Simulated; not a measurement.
# Nb2P2S, r2SCAN with spin-orbit coupling: a self-consistent calculation at fixed positions

Program: an electronic-structure code (development build), plane waves with its own PAW datasets. The cell is a crystal's, with a point defect. It was generated, and needn't be a real material.

## Input

Lengths are in Å, energies in eV and positions fractional. Keys for the starting density, mixing and convergence are left out.

```yaml
crystal:
  lattice:
    - [0.048899, -0.04526, 4.552308]
    - [3.221197, 0.027664, 0.03558]
    - [1.633946, 6.09474, -2.315262]
  atoms:
    - { symbol: Nb, position: [0.63034, 0.87748, 0.248133], spin: 1, spin_axis: [0.2431, 0.90678, -0.34447] }
    - { symbol: Nb, position: [0.383106, 0.122083, 0.76061], spin: 1, spin_axis: [0.2431, 0.90678, -0.34447] }
    - { symbol: P, position: [0.240628, 0.51022, 0.988695] }
    - { symbol: P, position: [0.768826, 0.501011, 0.001175] }
    - { symbol: S, position: [0.211977, 0.793209, 0.426998] }
kpoints:
  mp_grid: { grid: [4, 6, 3], shift: [0.5, 0.5, 0.5] }
magnetization:
  noncollinear: true
  spin_orbit: true
scf:
  occupations: { method: fermi_dirac }
hamiltonian:
  pseudopotentials: { kind: paw_fr }
  xc: r2scan
basis:
  ecutwfc: 500
```

## Result

- Free energy: -11543.2548 eV per cell, -2308.6510 eV per atom (its zero depends on the PAW datasets)
- Energy extrapolated to zero smearing: -11543.2311 eV per cell
- Valence electrons: 42
- k-points at the start of the run: 72
- Spin: spinor wavefunctions, with every site's spin moment under 0.01 μB

Electrons near each atom are the smooth valence density's integral over a sphere (radii in Å: Nb 1.40, P 1.39, S 1.32). The spheres may overlap, only waves up to 11 Å⁻¹ are summed, and the values aren't ionic charges.

| Atom | Electrons |
|---|---|
| Nb 1 | 11.51 |
| Nb 2 | 11.58 |
| P 3 | 5.26 |
| P 4 | 5.23 |
| S 5 | 5.53 |

Long-wave Fourier components of the smooth valence density, as its integral over the cell times exp(-iG·r), in electrons:

| h k l | d, Å | Re | Im |
|---|---|---|---|
| 0 0 1 | 6.057 | 4.32 | -1.93 |
| 1 0 -1 | 4.288 | -12.3 | 4.11 |
| 1 0 0 | 4.233 | -11.6 | -3.33 |
| 0 1 1 | 3.125 | 6.86 | -2.94 |
| 0 1 0 | 3.099 | 7.02 | 2.75 |
| 1 0 -2 | 3.050 | 7.15 | -2.07 |
| 0 0 2 | 3.028 | -8.40 | 3.15 |
| 1 0 1 | 2.991 | 7.61 | 1.47 |
| 1 1 0 | 2.656 | -9.70 | 0.43 |
| 1 -1 -1 | 2.602 | -9.49 | 0.29 |
| 0 1 2 | 2.538 | -10.5 | 1.84 |
| 0 1 -1 | 2.497 | -10.3 | -1.42 |
| 1 1 1 | 2.435 | -2.08 | -0.66 |
| 1 1 -1 | 2.431 | -2.10 | 0.78 |

This state isn't known to be the ground state.
